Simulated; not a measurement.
# Ti4C4O12, PBE +U: a self-consistent calculation at fixed positions

Program: an electronic-structure code (development build), plane waves with its own PAW datasets. The cell is a known structure type with other elements put in, at an estimated volume. It was generated, and needn't be a real material.

## Input

Lengths are in Å, energies in eV and positions fractional. Keys for the starting density, mixing and convergence are left out.

```yaml
crystal:
  lattice:
    - [4.79452323, 0.0, 0.0]
    - [-4.79452422, 8.3043618, 0.0]
    - [0.0, -2.76811764, 5.1584112]
  atoms:
    - { symbol: Ti, position: [0.0, 0.0, 0.0], spin: 1.0 }
    - { symbol: Ti, position: [0.0, 0.5, 0.0], spin: 1.0 }
    - { symbol: Ti, position: [0.5, 0.0, 0.5], spin: -1.0 }
    - { symbol: Ti, position: [0.5, 0.5, 0.5], spin: -1.0 }
    - { symbol: C, position: [0.25, 0.25, 0.75] }
    - { symbol: C, position: [0.25, 0.75, 0.75] }
    - { symbol: C, position: [0.75, 0.25, 0.25] }
    - { symbol: C, position: [0.75, 0.75, 0.25] }
    - { symbol: O, position: [0.5181, 0.25, 0.75] }
    - { symbol: O, position: [0.5181, 0.75, 0.75] }
    - { symbol: O, position: [0.25, 0.38405, 0.75] }
    - { symbol: O, position: [0.25, 0.88405, 0.75] }
    - { symbol: O, position: [0.9819, 0.11595, 0.75] }
    - { symbol: O, position: [0.9819, 0.61595, 0.75] }
    - { symbol: O, position: [0.4819, 0.25, 0.25] }
    - { symbol: O, position: [0.4819, 0.75, 0.25] }
    - { symbol: O, position: [0.75, 0.11595, 0.25] }
    - { symbol: O, position: [0.75, 0.61595, 0.25] }
    - { symbol: O, position: [0.0181, 0.38405, 0.25] }
    - { symbol: O, position: [0.0181, 0.88405, 0.25] }
kpoints:
  mp_grid: { grid: [5, 3, 4], shift: [0.0, 0.5, 0.5] }
magnetization:
  spin_polarized: true
scf:
  occupations: { method: fermi_dirac, width: 0.1059 }
hamiltonian:
  pseudopotentials: { kind: paw }
  xc: pbe
  hubbard:
    projectors: all-electron-ortho-atomic
    sites: [{ species: Ti, l: d, u_eff: 6.12 }]
basis:
  ecutwfc: 420
```

## Result

- Free energy: -17807.3628 eV per cell, -890.3681 eV per atom (its zero depends on the PAW datasets)
- Energy extrapolated to zero smearing: -17807.3628 eV per cell
- Valence electrons: 136
- k-points at the start of the run: 30
- Spin: collinear
- Total spin moment of the cell: about 0.0 μB

Electrons near each atom are the smooth valence density's integral over a sphere (radii in Å: Ti 1.40, C 1.06, O 0.95). The spheres may overlap, only waves up to 11 Å⁻¹ are summed, and the values aren't ionic charges. The spin moments are the program's own, from other spheres that don't overlap.

| Atom | Electrons | Spin moment, μB |
|---|---|---|
| Ti 1 | 10.90 | 1.43 |
| Ti 2 | 10.90 | 1.43 |
| Ti 3 | 10.90 | -1.43 |
| Ti 4 | 10.90 | -1.43 |
| C 5 | 5.98 | 0.00 |
| C 6 | 5.98 | 0.00 |
| C 7 | 5.98 | 0.00 |
| C 8 | 5.98 | 0.00 |
| O 9 | 6.02 | 0.00 |
| O 10 | 6.02 | 0.00 |
| O 11 | 6.02 | 0.00 |
| O 12 | 6.02 | 0.00 |
| O 13 | 6.02 | 0.00 |
| O 14 | 6.02 | 0.00 |
| O 15 | 6.02 | 0.00 |
| O 16 | 6.02 | 0.00 |
| O 17 | 6.02 | 0.00 |
| O 18 | 6.02 | 0.00 |
| O 19 | 6.02 | 0.00 |
| O 20 | 6.02 | 0.00 |

Long-wave Fourier components of the smooth valence density, as its integral over the cell times exp(-iG·r), in electrons:

| h k l | d, Å | Re | Im |
|---|---|---|---|
| 0 2 0 | 3.659 | 8.42 | 0.00 |
| 1 -2 1 | 3.659 | 8.42 | 0.00 |
| 1 0 -1 | 3.659 | 8.42 | 0.00 |
| 1 -2 -1 | 2.830 | 49.0 | 0.00 |
| 1 0 1 | 2.830 | 49.0 | 0.00 |
| 0 2 -2 | 2.830 | 49.0 | 0.00 |
| 0 0 2 | 2.579 | -28.8 | 0.00 |
| 1 -4 1 | 2.397 | 11.7 | 0.00 |
| 1 2 -1 | 2.397 | 11.7 | 0.00 |
| 2 -2 0 | 2.397 | 11.7 | 0.00 |
| 1 -4 0 | 2.174 | -29.9 | 0.00 |
| 1 2 0 | 2.174 | 29.9 | 0.00 |
| 1 -4 2 | 2.174 | 29.9 | 0.00 |
| 1 2 -2 | 2.174 | -29.9 | 0.00 |

This state isn't known to be the ground state.
